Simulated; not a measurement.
# Sn2O8Ag4, r2SCAN: a self-consistent calculation at fixed positions

Program: an electronic-structure code (development build), plane waves with its own PAW datasets. The cell is a known structure type with other elements put in, then strained and with its atoms displaced. It was generated, and needn't be a real material.

## Input

Lengths are in Å, energies in eV and positions fractional. Keys for the starting density, mixing and convergence are left out.

```yaml
crystal:
  lattice:
    - [0.011544, 4.681315, 4.714981]
    - [4.601928, 0.033628, 4.692896]
    - [4.64866, 4.705964, -0.013104]
  atoms:
    - { symbol: Sn, position: [0.003127, 0.002528, 0.991669] }
    - { symbol: Sn, position: [0.249922, 0.249593, 0.246585] }
    - { symbol: O, position: [0.370095, 0.377374, 0.377809] }
    - { symbol: O, position: [0.369471, 0.877947, 0.879182] }
    - { symbol: O, position: [0.381444, 0.37359, 0.870672] }
    - { symbol: O, position: [0.875392, 0.370231, 0.876718] }
    - { symbol: O, position: [0.868535, 0.376845, 0.378532] }
    - { symbol: O, position: [0.872609, 0.873752, 0.872107] }
    - { symbol: O, position: [0.37251, 0.8822, 0.374266] }
    - { symbol: O, position: [0.871224, 0.872283, 0.378965] }
    - { symbol: Ag, position: [0.620426, 0.629776, 0.621601] }
    - { symbol: Ag, position: [0.126383, 0.623812, 0.628323] }
    - { symbol: Ag, position: [0.623745, 0.621424, 0.127719] }
    - { symbol: Ag, position: [0.619781, 0.127654, 0.617942] }
kpoints:
  mp_grid: { grid: [4, 4, 4], shift: [0.0, 0.0, 0.0] }
magnetization:
  spin_polarized: false
scf:
  occupations: { method: tetrahedron }
  lower_state_search: "off"
hamiltonian:
  pseudopotentials: { kind: paw }
  xc: r2scan
basis:
  ecutwfc: 500
```

## Result

- Free energy: -47028.4874 eV per cell, -3359.1777 eV per atom (its zero depends on the PAW datasets)
- Valence electrons: 152
- k-points at the start of the run: 36
- Spin: not polarised

Electrons near each atom are the smooth valence density's integral over a sphere (radii in Å: Sn 1.40, O 0.95, Ag 1.40). The spheres may overlap, only waves up to 11 Å⁻¹ are summed, and the values aren't ionic charges.

| Atom | Electrons |
|---|---|
| Sn 1 | 12.55 |
| Sn 2 | 12.51 |
| O 3 | 5.58 |
| O 4 | 5.61 |
| O 5 | 5.58 |
| O 6 | 5.61 |
| O 7 | 5.57 |
| O 8 | 5.57 |
| O 9 | 5.61 |
| O 10 | 5.55 |
| Ag 11 | 17.88 |
| Ag 12 | 17.88 |
| Ag 13 | 17.87 |
| Ag 14 | 17.89 |

Long-wave Fourier components of the smooth valence density, as its integral over the cell times exp(-iG·r), in electrons:

| h k l | d, Å | Re | Im |
|---|---|---|---|
| 0 0 1 | 5.423 | -12.8 | 12.1 |
| 1 1 1 | 5.403 | -11.9 | -12.2 |
| 1 0 0 | 5.385 | -13.0 | 11.0 |
| 0 1 0 | 5.351 | -11.9 | 11.4 |
| 1 1 0 | 4.710 | 0.19 | -0.45 |
| 1 0 1 | 4.676 | 2.38 | 0.21 |
| 0 1 1 | 4.619 | -0.36 | 0.11 |
| 2 1 1 | 3.322 | 17.2 | 0.74 |
| 0 1 -1 | 3.315 | 17.2 | -0.79 |
| 1 0 -1 | 3.311 | 17.2 | -1.55 |
| 1 1 2 | 3.307 | 17.1 | 0.75 |
| 1 2 1 | 3.286 | 17.1 | 0.05 |
| 1 -1 0 | 3.266 | 17.0 | -0.49 |
| 1 1 -1 | 2.841 | 25.9 | -25.7 |

This state isn't known to be the ground state.
